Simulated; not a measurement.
# Cl6HfSe4, PBE: a self-consistent calculation at fixed positions

Program: an electronic-structure code (development build), plane waves with its own PAW datasets. The cell is disordered. It was generated, and needn't be a real material.

## Input

Lengths are in Å, energies in eV and positions fractional. Keys for the starting density, mixing and convergence are left out.

```yaml
crystal:
  lattice:
    - [6.603201, 0.615897, 0.396864]
    - [-0.356115, 7.138237, 0.597087]
    - [0.342446, 0.913006, 6.661312]
  atoms:
    - { symbol: Cl, position: [0.772445, 0.400615, 0.099219] }
    - { symbol: Cl, position: [0.714397, 0.981159, 0.108962] }
    - { symbol: Hf, position: [0.310969, 0.295592, 0.983686] }
    - { symbol: Cl, position: [0.851351, 0.243921, 0.739223] }
    - { symbol: Cl, position: [0.24204, 0.169287, 0.536968] }
    - { symbol: Cl, position: [0.328166, 0.862955, 0.325721] }
    - { symbol: Cl, position: [0.073882, 0.532974, 0.357319] }
    - { symbol: Se, position: [0.062102, 0.758961, 0.929081] }
    - { symbol: Se, position: [0.895423, 0.893253, 0.505267] }
    - { symbol: Se, position: [0.624007, 0.551156, 0.47473] }
    - { symbol: Se, position: [0.546448, 0.745334, 0.852777] }
kpoints:
  mp_grid: { grid: [3, 3, 3], shift: [0.0, 0.5, 0.0] }
magnetization:
  spin_polarized: false
scf:
  occupations: { method: fermi_dirac }
  lower_state_search: "off"
hamiltonian:
  pseudopotentials: { kind: paw }
  xc: pbe
basis:
  ecutwfc: 420
```

## Result

- Free energy: -44067.5649 eV per cell, -4006.1423 eV per atom (its zero depends on the PAW datasets)
- Energy extrapolated to zero smearing: -44067.3725 eV per cell
- Valence electrons: 132
- k-points at the start of the run: 14
- Spin: not polarised

Electrons near each atom are the smooth valence density's integral over a sphere (radii in Å: Cl 1.28, Hf 1.40, Se 1.40). The spheres may overlap, only waves up to 11 Å⁻¹ are summed, and the values aren't ionic charges.

| Atom | Electrons |
|---|---|
| Cl 1 | 6.03 |
| Cl 2 | 6.04 |
| Hf 3 | 23.24 |
| Cl 4 | 6.02 |
| Cl 5 | 6.03 |
| Cl 6 | 6.02 |
| Cl 7 | 6.03 |
| Se 8 | 14.46 |
| Se 9 | 14.42 |
| Se 10 | 14.42 |
| Se 11 | 14.48 |

Long-wave Fourier components of the smooth valence density, as its integral over the cell times exp(-iG·r), in electrons:

| h k l | d, Å | Re | Im |
|---|---|---|---|
| 0 1 0 | 7.003 | -6.34 | 12.1 |
| 1 0 0 | 6.592 | -1.98 | -1.07 |
| 0 0 1 | 6.532 | 12.6 | 8.35 |
| 0 1 1 | 5.375 | -8.45 | -9.81 |
| 1 0 1 | 4.931 | -8.69 | -24.3 |
| 1 1 0 | 4.854 | -6.72 | 6.25 |
| 1 -1 0 | 4.747 | 32.0 | -5.43 |
| 1 1 1 | 4.414 | -12.1 | 19.3 |
| 1 0 -1 | 4.395 | -7.63 | -20.3 |
| 0 1 -1 | 4.342 | 0.90 | -14.3 |
| 1 -1 -1 | 3.955 | -0.67 | -6.60 |
| 1 -1 1 | 3.735 | -13.2 | 11.3 |
| 1 1 -1 | 3.526 | -17.7 | 14.6 |
| 0 2 0 | 3.501 | -24.7 | 18.6 |

This state isn't known to be the ground state.
